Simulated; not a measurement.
# BaCuY2O5, r2SCAN +U: a self-consistent calculation at fixed positions

Program: an electronic-structure code (development build), plane waves with its own PAW datasets. The cell is a known structure type with other elements put in, at an estimated volume. It was generated, and needn't be a real material.

## Input

Lengths are in Å, energies in eV and positions fractional. Keys for the starting density, mixing and convergence are left out.

```yaml
crystal:
  lattice:
    - [0.0, 5.842845, 0.0]
    - [3.812909, 0.0, 0.0]
    - [1.906455, 2.921423, -5.736446]
  atoms:
    - { symbol: Ba, position: [0.0, 0.0, 0.0] }
    - { symbol: Cu, position: [0.5, 0.5, 0.0] }
    - { symbol: "Y", position: [0.7025, 0.2025, 0.595] }
    - { symbol: "Y", position: [0.2975, 0.7975, 0.405] }
    - { symbol: O, position: [0.111, 0.3512, 0.2976] }
    - { symbol: O, position: [0.5914, 0.3512, 0.2976] }
    - { symbol: O, position: [0.889, 0.6488, 0.7024] }
    - { symbol: O, position: [0.4086, 0.6488, 0.7024] }
    - { symbol: O, position: [0.5, 0.0, 0.0] }
kpoints:
  mp_grid: { grid: [4, 5, 3], shift: [0.0, 0.0, 0.5] }
magnetization:
  spin_polarized: false
scf:
  occupations: { method: fermi_dirac }
  lower_state_search: "off"
hamiltonian:
  pseudopotentials: { kind: paw }
  xc: r2scan
  hubbard:
    projectors: all-electron-ortho-atomic
    sites: [{ species: Cu, l: d, u_eff: 2.79 }]
basis:
  ecutwfc: 500
```

## Result

- Free energy: -23170.7138 eV per cell, -2574.5238 eV per atom (its zero depends on the PAW datasets)
- Energy extrapolated to zero smearing: -23170.6885 eV per cell
- Valence electrons: 81
- k-points at the start of the run: 31
- Spin: not polarised

Electrons near each atom are the smooth valence density's integral over a sphere (radii in Å: Ba 1.40, Cu 1.40, Y 1.40, O 0.95). The spheres may overlap, only waves up to 11 Å⁻¹ are summed, and the values aren't ionic charges.

| Atom | Electrons |
|---|---|
| Ba 1 | 7.33 |
| Cu 2 | 19.02 |
| Y 3 | 8.92 |
| Y 4 | 8.92 |
| O 5 | 5.69 |
| O 6 | 5.69 |
| O 7 | 5.69 |
| O 8 | 5.69 |
| O 9 | 5.77 |

Eigenvalues of the Hubbard occupation matrices (for one spin):

- Cu 2 3d: 0.76 0.99 0.99 0.99 1.00

Long-wave Fourier components of the smooth valence density, as the integral over the cell of the density times exp(-iG·r), in electrons:

| h k l | d, Å | Re | Im |
|---|---|---|---|
| 0 0 1 | 5.736 | 9.36 | 0.00 |
| 1 0 0 | 5.207 | -21.7 | 0.00 |
| 1 0 1 | 5.207 | -21.7 | 0.00 |
| 0 1 0 | 3.618 | -14.3 | 0.00 |
| 0 1 1 | 3.618 | -14.3 | 0.00 |
| 1 0 2 | 3.200 | -5.85 | 0.00 |
| 1 0 -1 | 3.200 | -5.85 | 0.00 |
| 1 1 1 | 3.193 | 3.77 | 0.00 |
| 1 -1 0 | 3.193 | 3.77 | 0.00 |
| 2 0 1 | 2.921 | 14.3 | 0.00 |
| 0 0 2 | 2.868 | 10.8 | 0.00 |
| 1 1 0 | 2.790 | 20.4 | 0.00 |
| 1 1 2 | 2.790 | 20.4 | 0.00 |
| 1 -1 1 | 2.790 | 20.4 | 0.00 |

This state isn't known to be the ground state.
